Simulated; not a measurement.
# N4Si4, a composed functional: a self-consistent calculation at fixed positions

Program: an electronic-structure code (development build), plane waves with its own PAW datasets. The cell is a known structure type with other elements put in, at an estimated volume. It was generated, and needn't be a real material.

## Input

Lengths are in Å, energies in eV and positions fractional. Keys for the starting density, mixing and convergence are left out.

```yaml
crystal:
  lattice:
    - [4.166959, 0.0, 0.0]
    - [0.0, 3.499874, 0.0]
    - [1.945882, 0.0, 7.531995]
  atoms:
    - { symbol: "N", position: [0.7487, 0.0475, 0.0778] }
    - { symbol: "N", position: [0.7513, 0.5475, 0.4222] }
    - { symbol: "N", position: [0.2513, 0.9525, 0.9222] }
    - { symbol: "N", position: [0.2487, 0.4525, 0.5778] }
    - { symbol: Si, position: [0.09608, 0.121, 0.10635] }
    - { symbol: Si, position: [0.40392, 0.621, 0.39365] }
    - { symbol: Si, position: [0.90392, 0.879, 0.89365] }
    - { symbol: Si, position: [0.59608, 0.379, 0.60635] }
kpoints:
  mp_grid: { grid: [3, 3, 2], shift: [0, 0, 0] }
magnetization:
  spin_polarized: false
scf:
  occupations: { method: fermi_dirac, width: 0.0569 }
hamiltonian:
  pseudopotentials: { kind: paw }
  xc:
    exchange: pbe
    correlation: pbe
    exx: { coeff: 0.287, omega: 0.101 }
basis:
  ecutwfc: 420
```

## Result

The hybrid ran on the mesh above. Its free energy and density were then corrected to a 5×5×3 mesh, by adding the change that a PBE run showed between the two meshes.

- Free energy: -4067.4282 eV per cell, -508.4285 eV per atom (its zero depends on the PAW datasets)
- Valence electrons: 36
- k-points at the start of the run: 8
- Spin: not polarised

Electrons near each atom are the smooth valence density's integral over a sphere (radii in Å: N 1.02, Si 1.40). The spheres may overlap, only waves up to 11 Å⁻¹ are summed, and the values aren't ionic charges.

| Atom | Electrons |
|---|---|
| N 1 | 5.41 |
| N 2 | 5.41 |
| N 3 | 5.41 |
| N 4 | 5.41 |
| Si 5 | 5.61 |
| Si 6 | 5.61 |
| Si 7 | 5.61 |
| Si 8 | 5.61 |

Long-wave Fourier components of the smooth valence density, as its integral over the cell times exp(-iG·r), in electrons:

| h k l | d, Å | Re | Im |
|---|---|---|---|
| 1 0 1 | 3.997 | 9.85 | 0.00 |
| 0 0 2 | 3.766 | 10.7 | 0.00 |
| 1 0 -1 | 3.236 | -2.59 | 0.00 |
| 0 1 1 | 3.174 | 15.3 | 0.00 |
| 0 1 -1 | 3.174 | 15.3 | 0.00 |
| 1 1 0 | 2.644 | 1.69 | 0.00 |
| 1 -1 0 | 2.644 | 1.69 | 0.00 |
| 1 1 1 | 2.633 | 1.73 | 0.00 |
| 1 -1 1 | 2.633 | -1.73 | 0.00 |
| 0 1 2 | 2.564 | -4.46 | 0.00 |
| 0 1 -2 | 2.564 | 4.46 | 0.00 |
| 1 0 3 | 2.420 | 10.7 | 0.00 |
| 1 1 -1 | 2.376 | 3.05 | 0.00 |
| 1 -1 -1 | 2.376 | -3.05 | 0.00 |

This state isn't known to be the ground state.
